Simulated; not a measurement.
# O3PbTi, r2SCANh: a self-consistent calculation at fixed positions

Program: an electronic-structure code (development build), plane waves with its own PAW datasets. The cell is strained, with displaced atoms. It was generated, and needn't be a real material.

## Input

Lengths are in Å, energies in eV and positions fractional. Keys for the starting density, mixing and convergence are left out.

```yaml
crystal:
  lattice:
    - [3.92924361, 0.00190621, -0.00796276]
    - [0.00190621, 3.93239444, 0.04304831]
    - [-0.00843373, 0.04559444, 4.16799937]
  atoms:
    - { symbol: O, position: [0.4907741, 0.00996746, 0.59954469] }
    - { symbol: O, position: [0.98189125, 0.50172794, 0.60654512] }
    - { symbol: O, position: [0.52807607, 0.47676629, 0.12911049] }
    - { symbol: Pb, position: [0.0269278, 0.99115068, 0.01664832] }
    - { symbol: Ti, position: [0.44724028, 0.52952142, 0.5291334], spin: 1.0 }
kpoints:
  mp_grid: { grid: [3, 3, 3], shift: [0, 0, 0] }
magnetization:
  spin_polarized: true
scf:
  occupations: { method: fermi_dirac }
hamiltonian:
  pseudopotentials: { kind: paw }
  xc: r2scanh
basis:
  ecutwfc: 500
```

## Result

The hybrid ran on the mesh above. Its free energy and density were then corrected to a 5×5×4 mesh, by adding the change that an r2SCAN run showed between the two meshes.

- Free energy: -16133.1923 eV per cell, -3226.6385 eV per atom (its zero depends on the PAW datasets)
- Valence electrons: 44
- k-points at the start of the run: 14
- Spin: collinear, with every site's spin moment under 0.01 μB

Electrons near each atom are the smooth valence density's integral over a sphere (radii in Å: O 0.95, Pb 1.40, Ti 1.40). The spheres may overlap, only waves up to 11 Å⁻¹ are summed, and the values aren't ionic charges.

| Atom | Electrons |
|---|---|
| O 1 | 5.73 |
| O 2 | 5.74 |
| O 3 | 5.76 |
| Pb 4 | 11.77 |
| Ti 5 | 12.19 |

Long-wave Fourier components of the smooth valence density, as the integral over the cell of the density times exp(-iG·r), in electrons:

| h k l | d, Å | Re | Im |
|---|---|---|---|
| 0 0 1 | 4.167 | -3.84 | 3.08 |
| 0 1 0 | 3.932 | -4.16 | 1.08 |
| 1 0 0 | 3.929 | -3.95 | -3.14 |
| 0 1 1 | 2.892 | 10.2 | -0.08 |
| 1 0 -1 | 2.865 | 9.80 | 0.00 |
| 1 0 1 | 2.853 | 11.2 | 2.74 |
| 0 1 -1 | 2.829 | 11.0 | -2.12 |
| 1 1 0 | 2.781 | 9.16 | -0.34 |
| 1 -1 0 | 2.778 | 8.03 | -0.60 |
| 1 -1 -1 | 2.331 | 9.67 | 2.59 |
| 1 1 1 | 2.327 | 8.18 | -7.93 |
| 1 1 -1 | 2.300 | 8.21 | 5.40 |
| 1 -1 1 | 2.292 | 7.55 | -10.6 |
| 0 0 2 | 2.084 | 10.8 | -12.2 |

This state isn't known to be the ground state. A hybrid can settle in a wrong state on a partly filled d or f shell, so these values are doubtful.
